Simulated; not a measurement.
# Cs2AlS6, HSE06: a self-consistent calculation at fixed positions

Program: an electronic-structure code (development build), plane waves with its own PAW datasets. The cell is a crystal's, with a point defect. It was generated, and needn't be a real material.

## Input

Lengths are in Å, energies in eV and positions fractional. Keys for the starting density, mixing and convergence are left out.

```yaml
crystal:
  lattice:
    - [0.057519, 4.851041, 5.1741]
    - [5.287454, -0.046045, 5.277664]
    - [5.081901, 4.749052, 0.159508]
  atoms:
    - { symbol: Cs, position: [0.244658, 0.225851, 0.278606] }
    - { symbol: Cs, position: [0.750881, 0.711221, 0.766193] }
    - { symbol: Al, position: [0.497088, 0.492313, 0.499787] }
    - { symbol: S, position: [0.32212, 0.669733, 0.309714] }
    - { symbol: S, position: [0.301739, 0.703118, 0.70408] }
    - { symbol: S, position: [0.688249, 0.334493, 0.6648] }
    - { symbol: S, position: [0.692746, 0.32672, 0.279605] }
    - { symbol: S, position: [0.277865, 0.299698, 0.719695] }
    - { symbol: S, position: [0.663763, 0.706425, 0.304906] }
kpoints:
  mp_grid: { grid: [2, 2, 2], shift: [0, 0, 0] }
magnetization:
  spin_polarized: false
scf:
  occupations: { method: gaussian, width: 0.0505 }
hamiltonian:
  pseudopotentials: { kind: paw }
  xc: hse06
total_charge: 1
basis:
  ecutwfc: 420
```

## Result

The hybrid ran on the mesh above. Its free energy and density were then corrected to a 3×3×3 mesh, by adding the change that a PBE run showed between the two meshes.

- Free energy: -17299.0952 eV per cell, -1922.1217 eV per atom (its zero depends on the PAW datasets)
- Valence electrons: 56
- k-points at the start of the run: 8
- Spin: not polarised

Electrons near each atom are the smooth valence density's integral over a sphere (radii in Å: Cs 1.40, Al 1.40, S 1.32). The spheres may overlap, only waves up to 11 Å⁻¹ are summed, and the values aren't ionic charges.

| Atom | Electrons |
|---|---|
| Cs 1 | 6.68 |
| Cs 2 | 6.69 |
| Al 3 | 6.05 |
| S 4 | 5.41 |
| S 5 | 5.13 |
| S 6 | 5.45 |
| S 7 | 5.26 |
| S 8 | 5.16 |
| S 9 | 5.26 |

Long-wave Fourier components of the smooth valence density, as its integral over the cell times exp(-iG·r), in electrons:

| h k l | d, Å | Re | Im |
|---|---|---|---|
| 0 1 0 | 5.942 | -13.8 | 0.12 |
| 1 1 1 | 5.869 | -10.7 | -0.52 |
| 1 0 0 | 5.797 | -12.1 | -0.66 |
| 0 0 1 | 5.637 | -11.3 | -0.02 |
| 0 1 1 | 5.149 | 0.71 | -0.54 |
| 1 1 0 | 5.141 | 1.14 | -4.65 |
| 1 0 1 | 4.821 | 2.31 | 2.70 |
| 1 2 1 | 3.735 | 5.62 | 2.88 |
| 1 -1 0 | 3.574 | 6.75 | -0.68 |
| 1 0 -1 | 3.548 | 4.94 | -0.64 |
| 2 1 1 | 3.539 | 6.35 | -0.55 |
| 0 1 -1 | 3.495 | 5.73 | 1.77 |
| 1 1 2 | 3.468 | 5.33 | -1.08 |
| 0 2 1 | 3.153 | -0.07 | -0.48 |

This state isn't known to be the ground state.
